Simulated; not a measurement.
# MnSr11O12, r2SCAN: a self-consistent calculation at fixed positions

Program: an electronic-structure code (development build), plane waves with its own PAW datasets. The cell is a crystal's, with a point defect. It was generated, and needn't be a real material.

## Input

Lengths are in Å, energies in eV and positions fractional. Keys for the starting density, mixing and convergence are left out.

```yaml
crystal:
  lattice:
    - [0.0, 5.17877569, 5.17877569]
    - [5.17877569, 0.0, 5.17877569]
    - [7.76816354, 7.76816354, 0.0]
  atoms:
    - { symbol: Mn, position: [0.0, 0.0, 0.0], spin: 3.0 }
    - { symbol: Sr, position: [0.0, 0.0, 0.333333333] }
    - { symbol: Sr, position: [0.0, 0.0, 0.666666667] }
    - { symbol: Sr, position: [0.0, 0.5, 0.0] }
    - { symbol: Sr, position: [0.0, 0.5, 0.333333333] }
    - { symbol: Sr, position: [0.0, 0.5, 0.666666667] }
    - { symbol: Sr, position: [0.5, 0.0, 0.0] }
    - { symbol: Sr, position: [0.5, 0.0, 0.333333333] }
    - { symbol: Sr, position: [0.5, 0.0, 0.666666667] }
    - { symbol: Sr, position: [0.5, 0.5, 0.0] }
    - { symbol: Sr, position: [0.5, 0.5, 0.333333333] }
    - { symbol: Sr, position: [0.5, 0.5, 0.666666667] }
    - { symbol: O, position: [0.25, 0.25, 0.166666667] }
    - { symbol: O, position: [0.25, 0.25, 0.5] }
    - { symbol: O, position: [0.251174066, 0.251174066, 0.832550622] }
    - { symbol: O, position: [0.251174066, 0.748825934, 0.167449378] }
    - { symbol: O, position: [0.25, 0.75, 0.5] }
    - { symbol: O, position: [0.251174066, 0.748825934, 0.832550622] }
    - { symbol: O, position: [0.748825934, 0.251174066, 0.167449378] }
    - { symbol: O, position: [0.75, 0.25, 0.5] }
    - { symbol: O, position: [0.748825934, 0.251174066, 0.832550622] }
    - { symbol: O, position: [0.748825934, 0.748825934, 0.167449378] }
    - { symbol: O, position: [0.75, 0.75, 0.5] }
    - { symbol: O, position: [0.75, 0.75, 0.833333333] }
kpoints:
  mp_grid: { grid: [3, 3, 2], shift: [0.0, 0.0, 0.5] }
magnetization:
  spin_polarized: true
scf:
  occupations: { method: fermi_dirac, width: 0.0843 }
hamiltonian:
  pseudopotentials: { kind: paw }
  xc: r2scan
basis:
  ecutwfc: 500
total_charge: 2
```

## Result

- Free energy: -49884.3959 eV per cell, -2078.5165 eV per atom (its zero depends on the PAW datasets)
- Energy extrapolated to zero smearing: -49884.2476 eV per cell
- Valence electrons: 195
- k-points at the start of the run: 6
- Spin: collinear
- Total spin moment of the cell: about 3.2 μB

Electrons near each atom are the smooth valence density's integral over a sphere (radii in Å: Mn 1.40, Sr 1.40, O 0.95). The spheres may overlap, only waves up to 11 Å⁻¹ are summed, and the values aren't ionic charges. The spin moments are the program's own, from other spheres that don't overlap.

| Atom | Electrons | Spin moment, μB |
|---|---|---|
| Mn 1 | 13.39 | 4.41 |
| Sr 2 | 8.08 | 0.00 |
| Sr 3 | 8.08 | 0.00 |
| Sr 4 | 8.08 | 0.00 |
| Sr 5 | 8.08 | 0.00 |
| Sr 6 | 8.08 | 0.00 |
| Sr 7 | 8.08 | 0.00 |
| Sr 8 | 8.08 | 0.00 |
| Sr 9 | 8.08 | 0.00 |
| Sr 10 | 8.08 | 0.00 |
| Sr 11 | 8.08 | -0.01 |
| Sr 12 | 8.08 | -0.01 |
| O 13 | 5.61 | -0.12 |
| O 14 | 5.61 | -0.12 |
| O 15 | 5.57 | -0.15 |
| O 16 | 5.57 | -0.15 |
| O 17 | 5.62 | -0.11 |
| O 18 | 5.57 | -0.15 |
| O 19 | 5.57 | -0.15 |
| O 20 | 5.62 | -0.11 |
| O 21 | 5.57 | -0.15 |
| O 22 | 5.57 | -0.15 |
| O 23 | 5.61 | -0.12 |
| O 24 | 5.61 | -0.12 |

Long-wave Fourier components of the smooth valence density, as its integral over the cell times exp(-iG·r), in electrons:

| h k l | d, Å | Re | Im |
|---|---|---|---|
| 0 0 1 | 8.970 | 4.99 | 0.00 |
| 1 1 1 | 6.343 | 5.12 | 0.00 |
| 0 1 1 | 5.980 | 5.18 | 0.00 |
| 1 0 1 | 5.980 | 5.18 | 0.00 |
| 0 1 0 | 5.980 | 5.15 | 0.00 |
| 1 0 0 | 5.980 | 5.15 | 0.00 |
| 1 1 2 | 5.179 | 5.25 | 0.00 |
| 1 1 0 | 5.179 | 5.27 | 0.00 |
| 0 0 2 | 4.485 | 5.35 | 0.00 |
| 0 1 2 | 4.351 | 5.40 | 0.00 |
| 1 0 2 | 4.351 | 5.40 | 0.00 |
| 0 1 -1 | 4.351 | 5.38 | 0.00 |
| 1 0 -1 | 4.351 | 5.38 | 0.00 |
| 1 1 3 | 3.662 | 5.51 | 0.00 |

This state isn't known to be the ground state.
